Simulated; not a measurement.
# BaY2NiO5, a composed functional: a self-consistent calculation at fixed positions

Program: an electronic-structure code (development build), plane waves with its own PAW datasets. The cell is strained, with displaced atoms. It was generated, and needn't be a real material.

## Input

Lengths are in Å, energies in eV and positions fractional. Keys for the starting density, mixing and convergence are left out.

```yaml
crystal:
  lattice:
    - [0.039859, 5.797841, -0.055356]
    - [3.692412, 0.026021, 0.004464]
    - [1.859415, 2.966331, -5.710127]
  atoms:
    - { symbol: Ba, position: [0.502136, 0.9922, 0.998697] }
    - { symbol: "Y", position: [0.202607, 0.207817, 0.588031] }
    - { symbol: "Y", position: [0.802133, 0.793604, 0.397491] }
    - { symbol: Ni, position: [0.00357, 0.494911, 0.000882] }
    - { symbol: O, position: [0.401795, 0.645794, 0.702943] }
    - { symbol: O, position: [0.908393, 0.647564, 0.698104] }
    - { symbol: O, position: [0.617549, 0.346639, 0.289826] }
    - { symbol: O, position: [0.097183, 0.34406, 0.29508] }
    - { symbol: O, position: [0.009772, 0.998514, 0.989004] }
kpoints:
  mp_grid: { grid: [4, 5, 3], shift: [0.5, 0.5, 0.0] }
magnetization:
  spin_polarized: false
scf:
  occupations: { method: fermi_dirac }
  lower_state_search: "off"
hamiltonian:
  pseudopotentials: { kind: paw }
  xc: { exchange: { b88: 0.74, pbe: 0.26 }, correlation: lyp }
basis:
  ecutwfc: 420
```

## Result

- Free energy: -22381.1491 eV per cell, -2486.7943 eV per atom (its zero depends on the PAW datasets)
- Energy extrapolated to zero smearing: -22381.0720 eV per cell
- Valence electrons: 80
- k-points at the start of the run: 30
- Spin: not polarised

Electrons near each atom are the smooth valence density's integral over a sphere (radii in Å: Ba 1.40, Y 1.40, Ni 1.38, O 0.95). The spheres may overlap, only waves up to 11 Å⁻¹ are summed, and the values aren't ionic charges.

| Atom | Electrons |
|---|---|
| Ba 1 | 7.38 |
| Y 2 | 9.04 |
| Y 3 | 9.05 |
| Ni 4 | 18.20 |
| O 5 | 5.68 |
| O 6 | 5.68 |
| O 7 | 5.70 |
| O 8 | 5.70 |
| O 9 | 5.82 |

Long-wave Fourier components of the smooth valence density, as its integral over the cell times exp(-iG·r), in electrons:

| h k l | d, Å | Re | Im |
|---|---|---|---|
| 0 0 1 | 5.684 | 8.61 | -0.40 |
| 1 0 1 | 5.205 | 20.0 | -0.63 |
| 1 0 0 | 5.125 | 20.6 | -0.32 |
| 0 1 0 | 3.514 | -13.4 | -0.51 |
| 0 1 1 | 3.509 | -13.3 | -0.15 |
| 1 0 2 | 3.200 | 5.79 | -0.91 |
| 1 0 -1 | 3.144 | 4.87 | -0.02 |
| 1 1 1 | 3.134 | -2.24 | 0.14 |
| 1 -1 0 | 3.095 | -2.29 | 0.57 |
| 2 0 1 | 2.898 | 13.2 | 0.20 |
| 0 0 2 | 2.842 | 9.52 | 0.17 |
| 1 1 2 | 2.754 | -19.4 | 0.04 |
| 1 1 0 | 2.735 | -19.3 | -0.67 |
| 1 -1 1 | 2.732 | -19.5 | 0.96 |

This state isn't known to be the ground state.
